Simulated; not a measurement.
# F6ZnPd, a composed functional: a self-consistent calculation at fixed positions

Program: an electronic-structure code (development build), plane waves with its own PAW datasets. The cell is a known structure type with other elements put in, then strained and with its atoms displaced. It was generated, and needn't be a real material.

## Input

Lengths are in Å, energies in eV and positions fractional. Keys for the starting density, mixing and convergence are left out.

```yaml
crystal:
  lattice:
    - [5.116447, 0.017446, -0.031384]
    - [-2.543115, 4.299979, 0.055641]
    - [-2.582821, 1.471067, 4.735244]
  atoms:
    - { symbol: F, position: [0.285626, 0.103487, 0.754942] }
    - { symbol: F, position: [0.947937, 0.441186, 0.725713] }
    - { symbol: F, position: [0.540926, 0.707597, 0.706155] }
    - { symbol: F, position: [0.728592, 0.895676, 0.269734] }
    - { symbol: F, position: [0.102206, 0.585552, 0.260485] }
    - { symbol: F, position: [0.452419, 0.263845, 0.238173] }
    - { symbol: Zn, position: [0.509027, 0.497148, 0.506099] }
    - { symbol: Pd, position: [0.01532, 0.044427, 0.954509] }
kpoints:
  mp_grid: { grid: [4, 5, 4], shift: [0.5, 0.5, 0.0] }
magnetization:
  spin_polarized: false
scf:
  occupations: { method: fermi_dirac }
  lower_state_search: "off"
hamiltonian:
  pseudopotentials: { kind: paw }
  xc: { exchange: r2scan, correlation: pbe }
basis:
  ecutwfc: 500
```

## Result

- Free energy: -15163.5610 eV per cell, -1895.4451 eV per atom (its zero depends on the PAW datasets)
- Energy extrapolated to zero smearing: -15163.5433 eV per cell
- Valence electrons: 72
- k-points at the start of the run: 40
- Spin: not polarised

Electrons near each atom are the smooth valence density's integral over a sphere (radii in Å: F 0.96, Zn 1.40, Pd 1.40). The spheres may overlap, only waves up to 11 Å⁻¹ are summed, and the values aren't ionic charges.

| Atom | Electrons |
|---|---|
| F 1 | 6.70 |
| F 2 | 6.71 |
| F 3 | 6.71 |
| F 4 | 6.65 |
| F 5 | 6.65 |
| F 6 | 6.61 |
| Zn 7 | 12.07 |
| Pd 8 | 16.91 |

Long-wave Fourier components of the smooth valence density, as its integral over the cell times exp(-iG·r), in electrons:

| h k l | d, Å | Re | Im |
|---|---|---|---|
| 0 0 1 | 4.705 | 0.71 | 4.08 |
| 1 -1 -1 | 4.212 | 4.05 | -4.15 |
| 1 0 0 | 4.210 | 0.86 | -2.66 |
| 0 1 0 | 4.099 | 0.18 | -3.05 |
| 1 0 -1 | 3.744 | 18.1 | -6.92 |
| 0 1 1 | 3.708 | 24.0 | -3.93 |
| 1 -1 0 | 3.692 | 20.5 | 2.00 |
| 1 -1 -2 | 2.777 | 18.3 | -3.53 |
| 1 0 1 | 2.754 | 20.9 | 0.27 |
| 0 1 -1 | 2.705 | 16.7 | -6.11 |
| 2 -1 -1 | 2.558 | 4.73 | -0.11 |
| 1 1 0 | 2.512 | 2.88 | -2.38 |
| 1 -2 -1 | 2.497 | 1.47 | 3.44 |
| 0 1 2 | 2.382 | 4.14 | 5.81 |

This state isn't known to be the ground state.
